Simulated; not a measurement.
# B2Rb2Br6, a composed functional: a self-consistent calculation at fixed positions

Program: an electronic-structure code (development build), plane waves with its own PAW datasets. The cell is a known structure type with other elements put in, at an estimated volume. It was generated, and needn't be a real material.

## Input

Lengths are in Å, energies in eV and positions fractional. Keys for the starting density, mixing and convergence are left out.

```yaml
crystal:
  lattice:
    - [7.404707, 0.0, 0.0]
    - [-3.702354, 6.412669, 0.0]
    - [0.0, 0.0, 6.277209]
  atoms:
    - { symbol: B, position: [0.0, 0.0, 0.0] }
    - { symbol: B, position: [0.0, 0.0, 0.5] }
    - { symbol: Rb, position: [0.3333, 0.6667, 0.75] }
    - { symbol: Rb, position: [0.6666, 0.3333, 0.25] }
    - { symbol: Br, position: [0.1666, 0.3332, 0.25] }
    - { symbol: Br, position: [0.8334, 0.1666, 0.75] }
    - { symbol: Br, position: [0.6668, 0.8334, 0.25] }
    - { symbol: Br, position: [0.8334, 0.6668, 0.75] }
    - { symbol: Br, position: [0.1666, 0.8334, 0.25] }
    - { symbol: Br, position: [0.3332, 0.1666, 0.75] }
kpoints:
  mp_grid: { grid: [3, 3, 3], shift: [0.0, 0.0, 0.0] }
magnetization:
  spin_polarized: false
scf:
  occupations: { method: fermi_dirac }
  lower_state_search: "off"
hamiltonian:
  pseudopotentials: { kind: paw }
  xc: { exchange: rpbe, correlation: lda }
basis:
  ecutwfc: 420
```

## Result

- Free energy: -23932.7134 eV per cell, -2393.2713 eV per atom (its zero depends on the PAW datasets)
- Energy extrapolated to zero smearing: -23932.6784 eV per cell
- Valence electrons: 66
- k-points at the start of the run: 8
- Spin: not polarised

Electrons near each atom are the smooth valence density's integral over a sphere (radii in Å: B 1.15, Rb 1.40, Br 1.40). The spheres may overlap, only waves up to 11 Å⁻¹ are summed, and the values aren't ionic charges.

| Atom | Electrons |
|---|---|
| B 1 | 1.97 |
| B 2 | 1.97 |
| Rb 3 | 7.45 |
| Rb 4 | 7.45 |
| Br 5 | 6.03 |
| Br 6 | 6.03 |
| Br 7 | 6.03 |
| Br 8 | 6.03 |
| Br 9 | 6.03 |
| Br 10 | 6.03 |

Long-wave Fourier components of the smooth valence density, as its integral over the cell times exp(-iG·r), in electrons:

| h k l | d, Å | Re | Im |
|---|---|---|---|
| 0 1 0 | 6.413 | 3.38 | 0.00 |
| 1 0 0 | 6.413 | 3.37 | 0.00 |
| 1 -1 0 | 6.413 | 3.37 | 0.00 |
| 0 1 1 | 4.486 | -2.25 | 0.00 |
| 0 1 -1 | 4.486 | 2.25 | 0.00 |
| 1 0 1 | 4.486 | 2.25 | 0.00 |
| 1 0 -1 | 4.486 | -2.25 | 0.00 |
| 1 -1 1 | 4.486 | -2.25 | 0.00 |
| 1 -1 -1 | 4.486 | 2.25 | 0.00 |
| 1 1 0 | 3.702 | 5.45 | 0.00 |
| 1 -2 0 | 3.702 | 5.45 | 0.00 |
| 2 -1 0 | 3.702 | 5.45 | 0.01 |
| 0 2 0 | 3.206 | -11.6 | 0.00 |
| 2 0 0 | 3.206 | -11.6 | 0.00 |

This state isn't known to be the ground state.
